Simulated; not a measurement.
# B6Th, r2SCAN: a self-consistent calculation at fixed positions

Program: an electronic-structure code (development build), plane waves with its own PAW datasets. The cell is a known structure type with other elements put in, at an estimated volume, with no exact symmetry. It was generated, and needn't be a real material.

## Input

Lengths are in Å, energies in eV and positions fractional. Keys for the starting density, mixing and convergence are left out.

```yaml
crystal:
  lattice:
    - [4.07667079, -0.01931062, 0.00153907]
    - [-0.01931062, 4.07707299, 0.01476617]
    - [0.00153907, 0.01476617, 4.06542436]
  atoms:
    - { symbol: B, position: [0.220106, 0.498824, 0.473452] }
    - { symbol: B, position: [0.48756, 0.218728, 0.46168] }
    - { symbol: B, position: [0.804917, 0.48966, 0.467799] }
    - { symbol: B, position: [0.488579, 0.849988, 0.524703] }
    - { symbol: B, position: [0.503349, 0.520722, 0.200511] }
    - { symbol: B, position: [0.519481, 0.516593, 0.829472] }
    - { symbol: Th, position: [0.020133, 0.002514, 0.002062] }
kpoints:
  mp_grid: { grid: [5, 5, 5], shift: [0.5, 0.0, 0.5] }
magnetization:
  spin_polarized: false
scf:
  occupations: { method: cold, width: 0.0297 }
  lower_state_search: "off"
hamiltonian:
  pseudopotentials: { kind: paw }
  xc: r2scan
basis:
  ecutwfc: 500
```

## Result

- Free energy: -14185.9981 eV per cell, -2026.5712 eV per atom (its zero depends on the PAW datasets)
- Energy extrapolated to zero smearing: -14185.9981 eV per cell
- Valence electrons: 30
- k-points at the start of the run: 63
- Spin: not polarised

Electrons near each atom are the smooth valence density's integral over a sphere (radii in Å: B 1.15, Th 1.40). The spheres may overlap, only waves up to 11 Å⁻¹ are summed, and the values aren't ionic charges.

| Atom | Electrons |
|---|---|
| B 1 | 3.81 |
| B 2 | 4.04 |
| B 3 | 3.56 |
| B 4 | 3.51 |
| B 5 | 4.12 |
| B 6 | 3.49 |
| Th 7 | 8.56 |

Long-wave Fourier components of the smooth valence density, as its integral over the cell times exp(-iG·r), in electrons:

| h k l | d, Å | Re | Im |
|---|---|---|---|
| 0 1 0 | 4.077 | -0.24 | -0.13 |
| 1 0 0 | 4.077 | -0.83 | -0.92 |
| 0 0 1 | 4.065 | -0.10 | -1.19 |
| 1 -1 0 | 2.896 | 4.35 | -0.54 |
| 0 1 1 | 2.889 | 3.51 | 1.14 |
| 1 0 1 | 2.880 | 4.17 | 0.03 |
| 1 0 -1 | 2.877 | 4.38 | -0.15 |
| 1 1 0 | 2.869 | 4.28 | -0.77 |
| 0 1 -1 | 2.868 | 4.41 | -0.22 |
| 1 -1 -1 | 2.364 | 4.37 | 0.09 |
| 1 -1 1 | 2.354 | 3.78 | -0.15 |
| 1 1 1 | 2.350 | 4.33 | -0.74 |
| 1 1 -1 | 2.338 | 3.51 | -0.52 |
| 0 2 0 | 2.038 | 2.83 | 0.12 |

This state isn't known to be the ground state.
